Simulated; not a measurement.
# GdO2Rb, HSE06: a self-consistent calculation at fixed positions

Program: an electronic-structure code (development build), plane waves with its own PAW datasets. The cell matches entry 1534332 of the Crystallography Open Database, at 1.020 times its volume per atom.

## Input

Lengths are in Å, energies in eV and positions fractional. Keys for the starting density, mixing and convergence are left out.

```yaml
crystal:
  lattice:
    - [1.78584929, 1.03106119, 6.57026437]
    - [-1.78584929, 1.03106119, 6.57026437]
    - [0.0, -2.06212239, 6.57026437]
  atoms:
    - { symbol: Gd, position: [0.5, 0.5, 0.5], spin: 7.0 }
    - { symbol: O, position: [0.22, 0.22, 0.22] }
    - { symbol: O, position: [0.78, 0.78, 0.78] }
    - { symbol: Rb, position: [0.0, 0.0, 0.0] }
kpoints:
  mp_grid: { grid: [2, 2, 2], shift: [0, 0, 0] }
magnetization:
  spin_polarized: true
scf:
  occupations: { method: fermi_dirac }
hamiltonian:
  pseudopotentials: { kind: paw }
  xc: hse06
basis:
  ecutwfc: 420
```

## Result

The hybrid ran on the mesh above. Its free energy and density were then corrected to a 6×6×6 mesh, by adding the change that a PBE run showed between the two meshes.

- Free energy: -13744.6531 eV per cell, -3436.1633 eV per atom (its zero depends on the PAW datasets)
- Valence electrons: 39
- k-points at the start of the run: 4
- Spin: collinear
- Total spin moment of the cell: about 7.0 μB

Electrons near each atom are the smooth valence density's integral over a sphere (radii in Å: Gd 1.40, O 0.95, Rb 1.40). The spheres may overlap, only waves up to 11 Å⁻¹ are summed, and the values aren't ionic charges. The spin moments are the program's own, from other spheres that don't overlap.

| Atom | Electrons | Spin moment, μB |
|---|---|---|
| Gd 1 | 15.83 | 6.87 |
| O 2 | 5.71 | -0.01 |
| O 3 | 5.71 | -0.01 |
| Rb 4 | 7.49 | 0.00 |

Long-wave Fourier components of the smooth valence density, as its integral over the cell times exp(-iG·r), in electrons:

| h k l | d, Å | Re | Im |
|---|---|---|---|
| 1 1 1 | 6.570 | -14.5 | 0.00 |
| 2 2 2 | 3.285 | 11.6 | 0.00 |
| 0 0 1 | 3.056 | -4.52 | 0.00 |
| 0 1 0 | 3.056 | -4.52 | 0.00 |
| 1 0 0 | 3.056 | -4.52 | 0.00 |
| 1 1 0 | 2.951 | 5.84 | 0.00 |
| 0 1 1 | 2.951 | 5.84 | 0.00 |
| 1 0 1 | 2.951 | 5.84 | 0.00 |
| 1 2 1 | 2.620 | 18.8 | 0.00 |
| 1 1 2 | 2.620 | 18.8 | 0.00 |
| 2 1 1 | 2.620 | 18.8 | 0.00 |
| 1 2 2 | 2.433 | 0.68 | 0.00 |
| 2 2 1 | 2.433 | 0.68 | 0.00 |
| 2 1 2 | 2.433 | 0.68 | 0.00 |

This state isn't known to be the ground state.
